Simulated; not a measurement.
# P3Ag3Ca3, r2SCAN: a self-consistent calculation at fixed positions

Program: an electronic-structure code (development build), plane waves with its own PAW datasets. The cell is strained, with displaced atoms. It was generated, and needn't be a real material.

## Input

Lengths are in Å, energies in eV and positions fractional. Keys for the starting density, mixing and convergence are left out.

```yaml
crystal:
  lattice:
    - [7.01603, 0.061408, -0.075716]
    - [-3.454834, 6.064531, 0.045562]
    - [-0.04486, 0.00527, 4.213276]
  atoms:
    - { symbol: P, position: [0.334568, 0.667154, 0.023548] }
    - { symbol: P, position: [0.662658, 0.334809, 0.000375] }
    - { symbol: Ag, position: [0.262341, 0.971489, 0.995166] }
    - { symbol: Ag, position: [0.786813, 0.812665, 0.967309] }
    - { symbol: Ag, position: [0.036481, 0.256291, 0.071444] }
    - { symbol: Ca, position: [0.607924, 0.991067, 0.593738] }
    - { symbol: Ca, position: [0.41154, 0.43045, 0.468196] }
    - { symbol: Ca, position: [0.957834, 0.577292, 0.47293] }
    - { symbol: P, position: [0.011722, 0.01418, 0.54726] }
kpoints:
  mp_grid: { grid: [3, 3, 4], shift: [0.5, 0.5, 0.5] }
magnetization:
  spin_polarized: false
scf:
  occupations: { method: methfessel_paxton, width: 0.0277 }
  lower_state_search: "off"
hamiltonian:
  pseudopotentials: { kind: paw }
  xc: r2scan
basis:
  ecutwfc: 500
```

## Result

- Free energy: -30560.7720 eV per cell, -3395.6413 eV per atom (its zero depends on the PAW datasets)
- Energy extrapolated to zero smearing: -30560.7720 eV per cell
- Valence electrons: 102
- k-points at the start of the run: 18
- Spin: not polarised

Electrons near each atom are the smooth valence density's integral over a sphere (radii in Å: P 1.39, Ag 1.40, Ca 1.40). The spheres may overlap, only waves up to 11 Å⁻¹ are summed, and the values aren't ionic charges.

| Atom | Electrons |
|---|---|
| P 1 | 4.64 |
| P 2 | 4.50 |
| Ag 3 | 18.18 |
| Ag 4 | 18.25 |
| Ag 5 | 18.19 |
| Ca 6 | 8.58 |
| Ca 7 | 8.52 |
| Ca 8 | 8.48 |
| P 9 | 4.71 |

Long-wave Fourier components of the smooth valence density, as the integral over the cell of the density times exp(-iG·r), in electrons:

| h k l | d, Å | Re | Im |
|---|---|---|---|
| 1 0 0 | 6.126 | 13.5 | -1.58 |
| 0 1 0 | 6.095 | 15.9 | 2.21 |
| 1 -1 0 | 6.034 | 11.8 | 3.88 |
| 0 0 1 | 4.213 | 27.3 | -1.26 |
| 1 1 0 | 3.543 | -14.0 | -9.23 |
| 2 -1 0 | 3.507 | -6.39 | 15.6 |
| 1 0 -1 | 3.499 | 19.3 | 2.20 |
| 1 -2 0 | 3.489 | -13.3 | -9.58 |
| 1 -1 -1 | 3.487 | 6.59 | 1.56 |
| 0 1 1 | 3.470 | 10.8 | 10.4 |
| 0 1 -1 | 3.461 | 28.0 | -6.09 |
| 1 0 1 | 3.443 | 6.18 | -11.9 |
| 1 -1 1 | 3.422 | 13.1 | 0.34 |
| 2 0 0 | 3.063 | -4.03 | 4.20 |

This state isn't known to be the ground state.
